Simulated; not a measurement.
# Au4Tl4Cl16, r2SCAN: a self-consistent calculation at fixed positions

Program: an electronic-structure code (development build), plane waves with its own PAW datasets. The cell is strained, with displaced atoms. It was generated, and needn't be a real material.

## Input

Lengths are in Å, energies in eV and positions fractional. Keys for the starting density, mixing and convergence are left out.

```yaml
crystal:
  lattice:
    - [5.984958, 8.898957, 0.351605]
    - [5.910602, -2.913991, 0.049223]
    - [-4.184749, -3.225243, -9.822569]
  atoms:
    - { symbol: Au, position: [0.748787, 0.244007, 0.502924] }
    - { symbol: Au, position: [0.263316, 0.76875, 0.50437] }
    - { symbol: Au, position: [0.255466, 0.263648, 0.998903] }
    - { symbol: Au, position: [0.746917, 0.737165, 0.985774] }
    - { symbol: Tl, position: [0.978746, 0.775997, 0.757046] }
    - { symbol: Tl, position: [0.501507, 0.259405, 0.758914] }
    - { symbol: Tl, position: [0.501218, 0.737493, 0.248879] }
    - { symbol: Tl, position: [0.007559, 0.238932, 0.241353] }
    - { symbol: Cl, position: [0.686081, 0.007485, 0.575121] }
    - { symbol: Cl, position: [0.170543, 0.52514, 0.568013] }
    - { symbol: Cl, position: [0.294531, 0.506609, 0.932746] }
    - { symbol: Cl, position: [0.80319, 0.006953, 0.929713] }
    - { symbol: Cl, position: [0.821428, 0.484703, 0.430221] }
    - { symbol: Cl, position: [0.304852, 0.989779, 0.424982] }
    - { symbol: Cl, position: [0.194561, 0.989082, 0.058644] }
    - { symbol: Cl, position: [0.699261, 0.488414, 0.06667] }
    - { symbol: Cl, position: [0.682985, 0.503756, 0.646863] }
    - { symbol: Cl, position: [0.186533, 0.002442, 0.65246] }
    - { symbol: Cl, position: [0.018475, 0.294234, 0.848013] }
    - { symbol: Cl, position: [0.526718, 0.817551, 0.869068] }
    - { symbol: Cl, position: [0.822539, 0.993745, 0.358347] }
    - { symbol: Cl, position: [0.316665, 0.510301, 0.347988] }
    - { symbol: Cl, position: [0.47821, 0.201801, 0.144613] }
    - { symbol: Cl, position: [0.968602, 0.691123, 0.139668] }
kpoints:
  mp_grid: { grid: [2, 3, 2], shift: [0.5, 0.5, 0.0] }
magnetization:
  spin_polarized: false
scf:
  occupations: { method: fermi_dirac }
  lower_state_search: "off"
hamiltonian:
  pseudopotentials: { kind: paw }
  xc: r2scan
basis:
  ecutwfc: 500
```

## Result

- Free energy: -115840.6631 eV per cell, -4826.6943 eV per atom (its zero depends on the PAW datasets)
- Energy extrapolated to zero smearing: -115840.6627 eV per cell
- Valence electrons: 240
- k-points at the start of the run: 6
- Spin: not polarised

Electrons near each atom are the smooth valence density's integral over a sphere (radii in Å: Au 1.40, Tl 1.40, Cl 1.28). The spheres may overlap, only waves up to 11 Å⁻¹ are summed, and the values aren't ionic charges.

| Atom | Electrons |
|---|---|
| Au 1 | 17.98 |
| Au 2 | 18.11 |
| Au 3 | 18.33 |
| Au 4 | 18.32 |
| Tl 5 | 11.11 |
| Tl 6 | 11.09 |
| Tl 7 | 11.09 |
| Tl 8 | 11.10 |
| Cl 9 | 6.30 |
| Cl 10 | 6.19 |
| Cl 11 | 6.47 |
| Cl 12 | 6.28 |
| Cl 13 | 6.23 |
| Cl 14 | 6.50 |
| Cl 15 | 6.24 |
| Cl 16 | 6.27 |
| Cl 17 | 6.18 |
| Cl 18 | 6.16 |
| Cl 19 | 6.24 |
| Cl 20 | 6.37 |
| Cl 21 | 6.16 |
| Cl 22 | 6.17 |
| Cl 23 | 6.30 |
| Cl 24 | 6.32 |

Long-wave Fourier components of the smooth valence density, as its integral over the cell times exp(-iG·r), in electrons:

| h k l | d, Å | Re | Im |
|---|---|---|---|
| 0 0 1 | 9.648 | 3.06 | 3.02 |
| 1 0 0 | 9.419 | -0.85 | 1.79 |
| 1 0 -1 | 9.206 | 3.64 | -0.72 |
| 0 1 0 | 6.431 | 1.34 | 0.46 |
| 1 1 -1 | 5.854 | -35.2 | 4.68 |
| 0 1 -1 | 5.840 | -3.85 | -3.58 |
| 1 0 1 | 5.570 | -3.62 | 0.50 |
| 1 0 -2 | 5.438 | 0.14 | -0.01 |
| 1 1 0 | 5.403 | 1.20 | -2.32 |
| 2 0 -1 | 5.315 | 3.64 | 1.21 |
| 1 -1 0 | 5.224 | 5.44 | -0.43 |
| 0 1 1 | 4.968 | -5.14 | 1.53 |
| 1 -1 -1 | 4.835 | 46.6 | -2.22 |
| 0 0 2 | 4.824 | 39.4 | 2.88 |

This state isn't known to be the ground state.
